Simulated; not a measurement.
# Cl8Cu2Rb4, r2SCAN +U: a self-consistent calculation at fixed positions

Program: an electronic-structure code (development build), plane waves with its own PAW datasets. The cell is strained, with displaced atoms. It was generated, and needn't be a real material.

## Input

Lengths are in Å, energies in eV and positions fractional. Keys for the starting density, mixing and convergence are left out.

```yaml
crystal:
  lattice:
    - [-0.038344, 7.238177, -0.090391]
    - [7.903123, -3.660469, 0.042819]
    - [0.002199, 0.090266, -7.254293]
  atoms:
    - { symbol: Cl, position: [0.142885, 0.298417, 0.997347] }
    - { symbol: Cl, position: [0.346272, 0.694452, 0.497566] }
    - { symbol: Cl, position: [0.845273, 0.699438, 0.000127] }
    - { symbol: Cl, position: [0.650573, 0.298853, 0.499478] }
    - { symbol: Cl, position: [0.242764, 0.001158, 0.771355] }
    - { symbol: Cl, position: [0.262155, 0.00177, 0.270441] }
    - { symbol: Cl, position: [0.76559, 0.999334, 0.236332] }
    - { symbol: Cl, position: [0.732859, 0.001788, 0.740495] }
    - { symbol: Cu, position: [0.005025, 0.998943, 0.001295], spin: 1.0 }
    - { symbol: Cu, position: [0.500307, 0.002052, 0.496866], spin: 1.0 }
    - { symbol: Rb, position: [0.358131, 0.71649, 0.992272] }
    - { symbol: Rb, position: [0.135067, 0.285509, 0.498262] }
    - { symbol: Rb, position: [0.642524, 0.282981, 0.99261] }
    - { symbol: Rb, position: [0.858506, 0.715623, 0.506381] }
kpoints:
  mp_grid: { grid: [3, 3, 3], shift: [0.0, 0.0, 0.5] }
magnetization:
  spin_polarized: true
scf:
  occupations: { method: fermi_dirac, width: 0.0308 }
  lower_state_search: "off"
hamiltonian:
  pseudopotentials: { kind: paw }
  xc: r2scan
  hubbard:
    projectors: all-electron-ortho-atomic
    sites: [{ species: Cu, l: d, u_eff: 3.98 }]
basis:
  ecutwfc: 500
```

## Result

- Free energy: -35064.0271 eV per cell, -2504.5734 eV per atom (its zero depends on the PAW datasets)
- Energy extrapolated to zero smearing: -35064.0271 eV per cell
- Valence electrons: 130
- k-points at the start of the run: 14
- Spin: collinear
- Total spin moment of the cell: about 2.0 μB

Electrons near each atom are the smooth valence density's integral over a sphere (radii in Å: Cl 1.28, Cu 1.40, Rb 1.40). The spheres may overlap, only waves up to 11 Å⁻¹ are summed, and the values aren't ionic charges. The spin moments are the program's own, from other spheres that don't overlap.

| Atom | Electrons | Spin moment, μB |
|---|---|---|
| Cl 1 | 6.22 | 0.08 |
| Cl 2 | 6.21 | 0.08 |
| Cl 3 | 6.22 | 0.08 |
| Cl 4 | 6.22 | 0.08 |
| Cl 5 | 6.24 | 0.08 |
| Cl 6 | 6.23 | 0.09 |
| Cl 7 | 6.24 | 0.09 |
| Cl 8 | 6.23 | 0.09 |
| Cu 9 | 18.25 | 0.60 |
| Cu 10 | 18.18 | 0.60 |
| Rb 11 | 7.46 | 0.00 |
| Rb 12 | 7.46 | 0.00 |
| Rb 13 | 7.46 | 0.00 |
| Rb 14 | 7.46 | 0.00 |

Long-wave Fourier components of the smooth valence density, as its integral over the cell times exp(-iG·r), in electrons:

| h k l | d, Å | Re | Im |
|---|---|---|---|
| 0 1 0 | 7.884 | 47.2 | -0.38 |
| 0 0 1 | 7.253 | 0.20 | 0.43 |
| 1 -1 0 | 6.603 | -0.64 | -0.35 |
| 1 0 0 | 6.551 | 0.22 | -0.15 |
| 0 1 1 | 5.340 | 0.39 | -0.24 |
| 0 1 -1 | 5.335 | 0.64 | 1.00 |
| 1 -1 1 | 4.938 | 31.1 | -0.93 |
| 1 0 1 | 4.918 | 30.1 | -0.70 |
| 1 -1 -1 | 4.829 | 30.5 | 0.14 |
| 1 0 -1 | 4.807 | 30.5 | 0.13 |
| 1 -2 0 | 4.274 | -0.29 | -2.06 |
| 1 1 0 | 4.231 | -0.06 | -0.47 |
| 0 2 0 | 3.942 | 15.2 | -0.84 |
| 1 -2 1 | 3.705 | 32.8 | -0.16 |

This state isn't known to be the ground state.
